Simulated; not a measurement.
# P8B4, a composed functional: a self-consistent calculation at fixed positions

Program: an electronic-structure code (development build), plane waves with its own PAW datasets. The cell is a known structure type with other elements put in, at an estimated volume. It was generated, and needn't be a real material.

## Input

Lengths are in Å, energies in eV and positions fractional. Keys for the starting density, mixing and convergence are left out.

```yaml
crystal:
  lattice:
    - [5.340742, 0.0, 0.0]
    - [0.0, 5.340742, 0.0]
    - [0.0, 0.0, 5.340742]
  atoms:
    - { symbol: P, position: [0.39064, 0.39064, 0.39064] }
    - { symbol: P, position: [0.10936, 0.60936, 0.89064] }
    - { symbol: P, position: [0.89064, 0.10936, 0.60936] }
    - { symbol: P, position: [0.60936, 0.89064, 0.10936] }
    - { symbol: P, position: [0.60936, 0.60936, 0.60936] }
    - { symbol: P, position: [0.89064, 0.39064, 0.10936] }
    - { symbol: P, position: [0.10936, 0.89064, 0.39064] }
    - { symbol: P, position: [0.39064, 0.10936, 0.89064] }
    - { symbol: B, position: [0.0, 0.0, 0.0] }
    - { symbol: B, position: [0.5, 0.0, 0.5] }
    - { symbol: B, position: [0.5, 0.5, 0.0] }
    - { symbol: B, position: [0.0, 0.5, 0.5] }
kpoints:
  mp_grid: { grid: [4, 4, 4], shift: [0.5, 0.5, 0.5] }
magnetization:
  spin_polarized: false
scf:
  occupations: { method: fermi_dirac, width: 0.0206 }
  lower_state_search: "off"
hamiltonian:
  pseudopotentials: { kind: paw }
  xc: { exchange: { rpw86: 0.54, slater: 0.46 }, correlation: pbe }
basis:
  ecutwfc: 420
```

## Result

- Free energy: -6540.4988 eV per cell, -545.0416 eV per atom (its zero depends on the PAW datasets)
- Energy extrapolated to zero smearing: -6540.4892 eV per cell
- Valence electrons: 52
- k-points at the start of the run: 4
- Spin: not polarised

Electrons near each atom are the smooth valence density's integral over a sphere (radii in Å: P 1.39, B 1.15). The spheres may overlap, only waves up to 11 Å⁻¹ are summed, and the values aren't ionic charges.

| Atom | Electrons |
|---|---|
| P 1 | 4.88 |
| P 2 | 4.88 |
| P 3 | 4.88 |
| P 4 | 4.88 |
| P 5 | 4.88 |
| P 6 | 4.88 |
| P 7 | 4.88 |
| P 8 | 4.88 |
| B 9 | 2.68 |
| B 10 | 2.68 |
| B 11 | 2.68 |
| B 12 | 2.68 |

Long-wave Fourier components of the smooth valence density, as its integral over the cell times exp(-iG·r), in electrons:

| h k l | d, Å | Re | Im |
|---|---|---|---|
| 1 1 1 | 3.083 | -1.43 | 0.00 |
| 1 1 -1 | 3.083 | -1.43 | 0.00 |
| 1 -1 1 | 3.083 | -1.43 | 0.00 |
| 1 -1 -1 | 3.083 | -1.43 | 0.00 |
| 0 0 2 | 2.670 | 6.50 | 0.00 |
| 0 2 0 | 2.670 | 6.50 | 0.00 |
| 2 0 0 | 2.670 | 6.50 | 0.00 |
| 0 2 1 | 2.389 | 4.47 | 0.00 |
| 0 2 -1 | 2.389 | -4.47 | 0.00 |
| 1 0 2 | 2.389 | 4.47 | 0.00 |
| 1 0 -2 | 2.389 | -4.47 | 0.00 |
| 2 1 0 | 2.389 | 4.47 | 0.00 |
| 2 -1 0 | 2.389 | -4.47 | 0.00 |
| 1 2 1 | 2.180 | -2.27 | 0.00 |

This state isn't known to be the ground state.
